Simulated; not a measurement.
# Zr4Zn2, PBE: a self-consistent calculation at fixed positions

Program: an electronic-structure code (development build), plane waves with its own PAW datasets. The cell is a known structure type with other elements put in, then strained and with its atoms displaced. It was generated, and needn't be a real material.

## Input

Lengths are in Å, energies in eV and positions fractional. Keys for the starting density, mixing and convergence are left out.

```yaml
crystal:
  lattice:
    - [-3.238724, 3.229466, 2.863591]
    - [3.184777, -3.186067, 2.751321]
    - [3.250274, 3.197618, -2.813539]
  atoms:
    - { symbol: Zr, position: [0.656922, 0.152703, 0.90744] }
    - { symbol: Zr, position: [0.151828, 0.317739, 0.495578] }
    - { symbol: Zr, position: [0.374958, 0.832723, 0.201018] }
    - { symbol: Zr, position: [0.781401, 0.612449, 0.451823] }
    - { symbol: Zn, position: [0.232372, 0.225347, 0.000155] }
    - { symbol: Zn, position: [0.74378, 0.768908, 0.002733] }
kpoints:
  mp_grid: { grid: [4, 4, 4], shift: [0.5, 0.5, 0.0] }
magnetization:
  spin_polarized: false
scf:
  occupations: { method: fermi_dirac }
  lower_state_search: "off"
hamiltonian:
  pseudopotentials: { kind: paw }
  xc: pbe
basis:
  ecutwfc: 420
```

## Result

- Free energy: -23372.6815 eV per cell, -3895.4469 eV per atom (its zero depends on the PAW datasets)
- Energy extrapolated to zero smearing: -23372.5407 eV per cell
- Valence electrons: 72
- k-points at the start of the run: 32
- Spin: not polarised

Electrons near each atom are the smooth valence density's integral over a sphere (radii in Å: Zr 1.40, Zn 1.40). The spheres may overlap, only waves up to 11 Å⁻¹ are summed, and the values aren't ionic charges.

| Atom | Electrons |
|---|---|
| Zr 1 | 10.24 |
| Zr 2 | 10.07 |
| Zr 3 | 10.10 |
| Zr 4 | 10.15 |
| Zn 5 | 11.79 |
| Zn 6 | 11.86 |

Long-wave Fourier components of the smooth valence density, as its integral over the cell times exp(-iG·r), in electrons:

| h k l | d, Å | Re | Im |
|---|---|---|---|
| 0 0 1 | 4.556 | 13.3 | -6.49 |
| 1 -1 0 | 4.538 | 11.7 | 3.58 |
| 1 0 -1 | 4.271 | -4.26 | 0.59 |
| 1 0 0 | 4.261 | -3.30 | 2.51 |
| 0 1 -1 | 4.196 | 5.23 | -1.70 |
| 0 1 0 | 4.190 | 1.87 | -1.71 |
| 1 -1 -1 | 3.217 | 3.94 | 0.29 |
| 1 -1 1 | 3.213 | 4.00 | 2.66 |
| 1 1 -1 | 2.807 | 4.24 | 4.10 |
| 2 -1 -1 | 2.583 | -11.9 | -0.61 |
| 2 -1 0 | 2.579 | 15.1 | 0.08 |
| 1 0 -2 | 2.574 | 13.7 | 4.12 |
| 1 0 1 | 2.567 | -10.4 | 3.19 |
| 0 1 -2 | 2.556 | -8.38 | -5.60 |

This state isn't known to be the ground state.
